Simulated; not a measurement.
# Pr2Co2AlC, PBE: a self-consistent calculation at fixed positions

Program: an electronic-structure code (development build), plane waves with its own PAW datasets. The cell is strained, with displaced atoms. It was generated, and needn't be a real material.

## Input

Lengths are in Å, energies in eV and positions fractional. Keys for the starting density, mixing and convergence are left out.

```yaml
crystal:
  lattice:
    - [-2.04174, 3.124165, 4.508416]
    - [4.050652, -0.010989, -0.007728]
    - [2.025465, 2.848365, -4.325311]
  atoms:
    - { symbol: Pr, position: [0.153848, 0.649786, 0.794178], spin: 2.0 }
    - { symbol: Pr, position: [0.813756, 0.31105, 0.198325], spin: -2.0 }
    - { symbol: Co, position: [0.270326, 0.995957, 0.267599], spin: 3.0 }
    - { symbol: Co, position: [0.703147, 0.026231, 0.717561], spin: -3.0 }
    - { symbol: Al, position: [0.442216, 0.479254, 0.445108] }
    - { symbol: C, position: [0.015893, 0.95475, 0.011959] }
kpoints:
  mp_grid: { grid: [4, 5, 4], shift: [0.5, 0.5, 0.0] }
magnetization:
  spin_polarized: true
scf:
  occupations: { method: gaussian, width: 0.113 }
hamiltonian:
  pseudopotentials: { kind: paw }
  xc: pbe
basis:
  ecutwfc: 420
```

## Result

- Free energy: -24910.5262 eV per cell, -4151.7544 eV per atom (its zero depends on the PAW datasets)
- Energy extrapolated to zero smearing: -24910.4780 eV per cell
- Valence electrons: 67
- k-points at the start of the run: 40
- Spin: collinear
- Total spin moment of the cell: about 4.6 μB

Electrons near each atom are the smooth valence density's integral over a sphere (radii in Å: Pr 1.40, Co 1.39, Al 1.40, C 1.06). The spheres may overlap, only waves up to 11 Å⁻¹ are summed, and the values aren't ionic charges. The spin moments are the program's own, from other spheres that don't overlap.

| Atom | Electrons | Spin moment, μB |
|---|---|---|
| Pr 1 | 10.53 | 1.97 |
| Pr 2 | 10.53 | 2.00 |
| Co 3 | 17.89 | 0.10 |
| Co 4 | 17.00 | -0.25 |
| Al 5 | 2.43 | 0.00 |
| C 6 | 4.44 | 0.00 |

Long-wave Fourier components of the smooth valence density, as its integral over the cell times exp(-iG·r), in electrons:

| h k l | d, Å | Re | Im |
|---|---|---|---|
| 1 0 0 | 5.085 | 4.32 | -0.60 |
| 0 0 1 | 4.806 | 2.40 | -0.92 |
| 1 0 -1 | 4.407 | 22.3 | 0.09 |
| 1 -1 -1 | 3.686 | 24.7 | 2.38 |
| 0 1 0 | 3.676 | 22.2 | -2.15 |
| 1 -1 0 | 3.359 | -17.8 | -1.79 |
| 0 1 1 | 3.343 | -11.0 | -0.89 |
| 1 0 1 | 2.982 | -9.76 | -1.73 |
| 2 -1 -1 | 2.721 | 0.78 | -1.98 |
| 1 1 0 | 2.704 | 4.59 | 1.62 |
| 2 0 -1 | 2.701 | -13.4 | -2.75 |
| 0 1 -1 | 2.625 | 2.63 | 1.97 |
| 1 -1 -2 | 2.624 | 9.52 | -1.09 |
| 1 0 -2 | 2.574 | -8.45 | -0.25 |

This state isn't known to be the ground state. An open f shell has many self-consistent states, and a run often ends in a higher one.
